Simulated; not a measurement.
# NiPb3Y2N4Si2, r2SCAN: a self-consistent calculation at fixed positions

Program: an electronic-structure code (development build), plane waves with its own PAW datasets. The cell is a stack of two films. It was generated, and needn't be a real material.

## Input

Lengths are in Å, energies in eV and positions fractional. Keys for the starting density, mixing and convergence are left out.

```yaml
crystal:
  lattice:
    - [4.818812, -0.005761, -0.002678]
    - [-0.025837, 4.809075, 0.027937]
    - [-0.004712, 0.049135, 8.464616]
  atoms:
    - { symbol: Ni, position: [0.184939, 0.72278, 0.120886] }
    - { symbol: Pb, position: [0.146843, 0.217902, 0.35202] }
    - { symbol: Pb, position: [0.67597, 0.716059, 0.369577] }
    - { symbol: Pb, position: [0.670245, 0.212499, 0.119258] }
    - { symbol: "Y", position: [0.392115, 0.018721, 0.877079] }
    - { symbol: "Y", position: [0.417757, 0.538206, 0.630803] }
    - { symbol: "N", position: [0.599031, 0.075187, 0.543614] }
    - { symbol: "N", position: [0.617251, 0.572186, 0.902517] }
    - { symbol: "N", position: [0.968058, 0.694853, 0.702957] }
    - { symbol: "N", position: [0.97119, 0.214935, 0.772038] }
    - { symbol: Si, position: [0.891118, 0.494662, 0.855792] }
    - { symbol: Si, position: [0.904796, 0.014785, 0.617469] }
kpoints:
  mp_grid: { grid: [4, 4, 2], shift: [0.5, 0.5, 0.5] }
magnetization:
  spin_polarized: false
scf:
  occupations: { method: fermi_dirac }
  lower_state_search: "off"
hamiltonian:
  pseudopotentials: { kind: paw }
  xc: r2scan
basis:
  ecutwfc: 500
```

## Result

- Free energy: -52143.3052 eV per cell, -4345.2754 eV per atom (its zero depends on the PAW datasets)
- Energy extrapolated to zero smearing: -52143.2383 eV per cell
- Valence electrons: 110
- k-points at the start of the run: 16
- Spin: not polarised

Electrons near each atom are the smooth valence density's integral over a sphere (radii in Å: Ni 1.38, Pb 1.40, Y 1.40, N 1.02, Si 1.40). The spheres may overlap, only waves up to 11 Å⁻¹ are summed, and the values aren't ionic charges.

| Atom | Electrons |
|---|---|
| Ni 1 | 17.24 |
| Pb 2 | 12.13 |
| Pb 3 | 12.22 |
| Pb 4 | 12.20 |
| Y 5 | 9.03 |
| Y 6 | 9.01 |
| N 7 | 5.05 |
| N 8 | 5.27 |
| N 9 | 5.27 |
| N 10 | 5.38 |
| Si 11 | 7.04 |
| Si 12 | 5.80 |

Long-wave Fourier components of the smooth valence density, as its integral over the cell times exp(-iG·r), in electrons:

| h k l | d, Å | Re | Im |
|---|---|---|---|
| 0 0 1 | 8.464 | 4.12 | -7.84 |
| 1 0 0 | 4.819 | -4.35 | -3.03 |
| 0 1 0 | 4.809 | -0.80 | 5.87 |
| 0 0 2 | 4.232 | -5.01 | -5.39 |
| 0 1 1 | 4.202 | 3.47 | 1.47 |
| 1 0 -1 | 4.189 | 4.23 | -3.07 |
| 1 0 1 | 4.186 | -3.19 | -9.56 |
| 0 1 -1 | 4.160 | -1.54 | 5.21 |
| 1 -1 0 | 3.415 | -6.71 | -0.53 |
| 1 1 0 | 3.393 | 6.24 | -0.36 |
| 0 1 2 | 3.195 | 10.8 | 6.45 |
| 1 0 -2 | 3.182 | -3.82 | 4.90 |
| 1 0 2 | 3.178 | -18.3 | 0.16 |
| 1 -1 -1 | 3.177 | -26.1 | -17.7 |

This state isn't known to be the ground state.
